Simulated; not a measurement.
# Ti2Sb2Tb2, ωPBEh: a self-consistent calculation at fixed positions

Program: an electronic-structure code (development build), plane waves with its own PAW datasets. The cell is a known structure type with other elements put in, at an estimated volume. It was generated, and needn't be a real material.

## Input

Lengths are in Å, energies in eV and positions fractional. Keys for the starting density, mixing and convergence are left out.

```yaml
crystal:
  lattice:
    - [4.340928, 0.0, 0.0]
    - [0.0, 4.340928, 0.0]
    - [0.0, 0.0, 8.170092]
  atoms:
    - { symbol: Ti, position: [0.75, 0.25, 0.0] }
    - { symbol: Ti, position: [0.25, 0.75, 0.0] }
    - { symbol: Sb, position: [0.25, 0.25, 0.2324] }
    - { symbol: Sb, position: [0.75, 0.75, 0.7676] }
    - { symbol: Tb, position: [0.25, 0.25, 0.6519] }
    - { symbol: Tb, position: [0.75, 0.75, 0.3481] }
kpoints:
  mp_grid: { grid: [3, 3, 1], shift: [0, 0, 0] }
magnetization:
  spin_polarized: false
scf:
  occupations: { method: fermi_dirac }
hamiltonian:
  pseudopotentials: { kind: paw }
  xc: wpbeh
basis:
  ecutwfc: 420
```

## Result

The hybrid ran on the mesh above. Its free energy and density were then corrected to a 4×4×3 mesh, by adding the change that a PBE run showed between the two meshes.

- Free energy: -37838.1613 eV per cell, -6306.3602 eV per atom (its zero depends on the PAW datasets)
- Valence electrons: 92
- Spin: not polarised

Electrons near each atom are the smooth valence density's integral over a sphere (radii in Å: Ti 1.40, Sb 1.40, Tb 1.40). The spheres may overlap, only waves up to 11 Å⁻¹ are summed, and the values aren't ionic charges.

| Atom | Electrons |
|---|---|
| Ti 1 | 10.67 |
| Ti 2 | 10.67 |
| Sb 3 | 13.30 |
| Sb 4 | 13.30 |
| Tb 5 | 16.61 |
| Tb 6 | 16.61 |

Long-wave Fourier components of the smooth valence density, as its integral over the cell times exp(-iG·r), in electrons:

| h k l | d, Å | Re | Im |
|---|---|---|---|
| 0 0 1 | 8.170 | 5.10 | 0.00 |
| 0 0 2 | 4.085 | -12.9 | 0.00 |
| 0 1 1 | 3.833 | 0.95 | 0.00 |
| 0 1 -1 | 3.833 | -0.96 | 0.00 |
| 1 0 1 | 3.833 | 0.95 | 0.01 |
| 1 0 -1 | 3.833 | -0.95 | -0.01 |
| 1 1 0 | 3.070 | -26.9 | -0.02 |
| 1 -1 0 | 3.070 | 26.9 | 0.02 |
| 0 1 2 | 2.975 | -25.1 | 0.00 |
| 0 1 -2 | 2.975 | 25.1 | 0.00 |
| 1 0 2 | 2.975 | -25.1 | -0.02 |
| 1 0 -2 | 2.975 | 25.1 | 0.02 |
| 1 1 1 | 2.873 | 24.7 | 0.00 |
| 1 1 -1 | 2.873 | 24.7 | 0.00 |

This state isn't known to be the ground state.
